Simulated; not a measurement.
# BrSmBi2O4, r2SCAN +U: a self-consistent calculation at fixed positions

Program: an electronic-structure code (development build), plane waves with its own PAW datasets. The cell is a slab in vacuum. It was generated, and needn't be a real material.

## Input

Lengths are in Å, energies in eV and positions fractional. Keys for the starting density, mixing and convergence are left out.

```yaml
crystal:
  lattice:
    - [3.863253, 0.0, 0.0]
    - [0.062616, -10.021223, 0.0]
    - [0.0, 0.0, 14.514918]
  symmetry: { detect: false, time_reversal: true }
  atoms:
    - { symbol: Br, position: [0.042585, 0.40394, 0.145506] }
    - { symbol: Sm, position: [0.062732, 0.988989, 0.025293] }
    - { symbol: Bi, position: [0.520841, 0.667466, 0.071932] }
    - { symbol: Bi, position: [0.44924, 0.113904, 0.211275] }
    - { symbol: O, position: [0.500173, 0.706805, 0.230538] }
    - { symbol: O, position: [0.017847, 0.775762, 0.111983] }
    - { symbol: O, position: [0.456144, 0.116097, 0.073504] }
    - { symbol: O, position: [0.990338, 0.03262, 0.194935] }
kpoints:
  mp_grid: { grid: [5, 2, 1], shift: [0.0, 0.5, 0.0] }
magnetization:
  spin_polarized: false
scf:
  occupations: { method: fermi_dirac }
hamiltonian:
  pseudopotentials: { kind: paw }
  xc: r2scan
  hubbard:
    projectors: all-electron-ortho-atomic
    sites: [{ species: Sm, l: f, u_eff: 2.92 }]
basis:
  ecutwfc: 500
```

## Result

- Free energy: -38137.5718 eV per cell, -4767.1965 eV per atom (its zero depends on the PAW datasets)
- Energy extrapolated to zero smearing: -38137.4499 eV per cell
- Valence electrons: 77
- k-points at the start of the run: 5
- Spin: not polarised

Electrons near each atom are the smooth valence density's integral over a sphere (radii in Å: Br 1.40, Sm 1.40, Bi 1.40, O 0.95). The spheres may overlap, only waves up to 11 Å⁻¹ are summed, and the values aren't ionic charges.

| Atom | Electrons |
|---|---|
| Br 1 | 5.99 |
| Sm 2 | 13.83 |
| Bi 3 | 12.60 |
| Bi 4 | 12.98 |
| O 5 | 5.27 |
| O 6 | 5.53 |
| O 7 | 5.75 |
| O 8 | 5.74 |

Eigenvalues of the Hubbard occupation matrices (for one spin):

- Sm 2 4f: 0.00 0.01 0.01 0.01 0.83 0.99 0.99

Long-wave Fourier components of the smooth valence density, as its integral over the cell times exp(-iG·r), in electrons:

| h k l | d, Å | Re | Im |
|---|---|---|---|
| 0 0 1 | 14.515 | 48.3 | -46.5 |
| 0 1 0 | 10.021 | 22.2 | 6.72 |
| 0 1 1 | 8.247 | 14.2 | -3.28 |
| 0 1 -1 | 8.247 | 13.2 | 19.6 |
| 0 0 2 | 7.258 | 2.53 | -42.3 |
| 0 1 2 | 5.878 | 6.38 | 2.52 |
| 0 1 -2 | 5.878 | -3.03 | 16.1 |
| 0 2 0 | 5.011 | 5.42 | -23.1 |
| 0 0 3 | 4.838 | -7.14 | -12.5 |
| 0 2 1 | 4.736 | -11.1 | -10.6 |
| 0 2 -1 | 4.736 | 22.6 | -11.8 |
| 0 1 3 | 4.357 | 13.7 | 9.32 |
| 0 1 -3 | 4.357 | -6.52 | 1.72 |
| 0 2 2 | 4.123 | -5.84 | 6.03 |

This state isn't known to be the ground state.
